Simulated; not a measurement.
# CeN, r2SCAN: a self-consistent calculation at fixed positions

Program: an electronic-structure code (development build), plane waves with its own PAW datasets. The cell is a known structure type with other elements put in, at an estimated volume. It was generated, and needn't be a real material.

## Input

Lengths are in Å, energies in eV and positions fractional. Keys for the starting density, mixing and convergence are left out.

```yaml
crystal:
  lattice:
    - [0.0, 2.580771, 2.580771]
    - [2.580771, 0.0, 2.580771]
    - [2.580771, 2.580771, 0.0]
  atoms:
    - { symbol: Ce, position: [0.0, 0.0, 0.0] }
    - { symbol: "N", position: [0.5, 0.5, 0.5] }
kpoints:
  mp_grid: { grid: [6, 6, 6], shift: [0.0, 0.0, 0.0] }
magnetization:
  spin_polarized: false
scf:
  occupations: { method: fermi_dirac, width: 0.0534 }
  lower_state_search: "off"
hamiltonian:
  pseudopotentials: { kind: paw }
  xc: r2scan
basis:
  ecutwfc: 500
```

## Result

- Free energy: -6977.8045 eV per cell, -3488.9022 eV per atom (its zero depends on the PAW datasets)
- Energy extrapolated to zero smearing: -6977.7926 eV per cell
- Valence electrons: 17
- k-points at the start of the run: 16
- Spin: not polarised

Electrons near each atom are the smooth valence density's integral over a sphere (radii in Å: Ce 1.40, N 1.02). The spheres may overlap, only waves up to 11 Å⁻¹ are summed, and the values aren't ionic charges.

| Atom | Electrons |
|---|---|
| Ce 1 | 9.33 |
| N 2 | 4.77 |

Long-wave Fourier components of the smooth valence density, as its integral over the cell times exp(-iG·r), in electrons:

| h k l | d, Å | Re | Im |
|---|---|---|---|
| 0 0 1 | 2.980 | 1.00 | 0.00 |
| 0 1 0 | 2.980 | 1.00 | 0.00 |
| 1 0 0 | 2.980 | 1.00 | 0.00 |
| 1 1 1 | 2.980 | 1.00 | 0.00 |
| 0 1 1 | 2.581 | 6.38 | 0.00 |
| 1 0 1 | 2.581 | 6.38 | 0.00 |
| 1 1 0 | 2.581 | 6.38 | 0.00 |
| 1 2 1 | 1.825 | 2.50 | 0.00 |
| 2 1 1 | 1.825 | 2.50 | 0.00 |
| 0 1 -1 | 1.825 | 2.50 | 0.00 |
| 1 0 -1 | 1.825 | 2.50 | 0.00 |
| 1 1 2 | 1.825 | 2.50 | 0.00 |
| 1 -1 0 | 1.825 | 2.50 | 0.00 |
| 0 1 2 | 1.556 | -1.11 | 0.00 |

This state isn't known to be the ground state.
